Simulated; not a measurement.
# Ni4F8, r2SCAN: a self-consistent calculation at fixed positions

Program: an electronic-structure code (development build), plane waves with its own PAW datasets. The cell matches entry 9009077 of the Crystallography Open Database, at 1.037 times its volume per atom.

## Input

Lengths are in Å, energies in eV and positions fractional. Keys for the starting density, mixing and convergence are left out.

```yaml
crystal:
  lattice:
    - [4.7067762, 4.7067762, 0.0]
    - [0.0, 4.7067762, 3.12084786]
    - [4.7067762, 0.0, 3.12084786]
  atoms:
    - { symbol: Ni, position: [0.0, 0.0, 0.0] }
    - { symbol: Ni, position: [0.5, 0.5, 0.5] }
    - { symbol: Ni, position: [0.25, 0.25, 0.25] }
    - { symbol: Ni, position: [0.75, 0.75, 0.75] }
    - { symbol: F, position: [0.302, 0.0, 0.0] }
    - { symbol: F, position: [0.802, 0.5, 0.5] }
    - { symbol: F, position: [0.25, 0.552, 0.948] }
    - { symbol: F, position: [0.75, 0.052, 0.448] }
    - { symbol: F, position: [0.198, 0.5, 0.5] }
    - { symbol: F, position: [0.698, 0.0, 0.0] }
    - { symbol: F, position: [0.25, 0.948, 0.552] }
    - { symbol: F, position: [0.75, 0.448, 0.052] }
kpoints:
  mp_grid: { grid: [4, 4, 4], shift: [0.0, 0.5, 0.5] }
magnetization:
  spin_polarized: true
scf:
  occupations: { method: fermi_dirac, width: 0.1101 }
hamiltonian:
  pseudopotentials: { kind: paw }
  xc: r2scan
basis:
  ecutwfc: 500
```

## Result

- Free energy: -29862.9656 eV per cell, -2488.5805 eV per atom (its zero depends on the PAW datasets)
- Energy extrapolated to zero smearing: -29862.9656 eV per cell
- Valence electrons: 128
- k-points at the start of the run: 32 (the crystal's symmetry wasn't imposed)
- Spin: collinear
- Total spin moment of the cell: about 0.0 μB

Electrons near each atom are the smooth valence density's integral over a sphere (radii in Å: Ni 1.38, F 0.96). The spheres may overlap, only waves up to 11 Å⁻¹ are summed, and the values aren't ionic charges. The spin moments are the program's own, from other spheres that don't overlap.

| Atom | Electrons | Spin moment, μB |
|---|---|---|
| Ni 1 | 17.45 | -1.71 |
| Ni 2 | 17.45 | -1.71 |
| Ni 3 | 17.45 | 1.71 |
| Ni 4 | 17.45 | 1.71 |
| F 5 | 6.76 | 0.03 |
| F 6 | 6.76 | 0.03 |
| F 7 | 6.76 | -0.03 |
| F 8 | 6.76 | -0.03 |
| F 9 | 6.76 | 0.03 |
| F 10 | 6.76 | 0.03 |
| F 11 | 6.76 | -0.03 |
| F 12 | 6.76 | -0.03 |

Long-wave Fourier components of the smooth valence density, as its integral over the cell times exp(-iG·r), in electrons:

| h k l | d, Å | Re | Im |
|---|---|---|---|
| 0 1 -1 | 3.328 | 60.5 | 0.00 |
| 2 1 1 | 3.328 | 60.5 | 0.00 |
| 1 2 1 | 2.601 | 37.1 | 0.00 |
| 1 0 -1 | 2.601 | 37.1 | 0.00 |
| 1 1 2 | 2.601 | 37.1 | 0.00 |
| 1 -1 0 | 2.601 | 37.1 | 0.00 |
| 2 0 2 | 2.353 | 17.7 | 0.00 |
| 2 2 0 | 2.353 | 17.7 | 0.00 |
| 0 0 2 | 2.276 | 32.6 | 0.00 |
| 0 2 0 | 2.276 | 32.6 | 0.00 |
| 2 0 0 | 2.276 | -32.6 | 0.00 |
| 2 2 2 | 2.276 | -32.6 | 0.00 |
| 3 1 2 | 2.105 | 19.4 | 0.00 |
| 1 2 -1 | 2.105 | -19.4 | 0.00 |

This state isn't known to be the ground state.
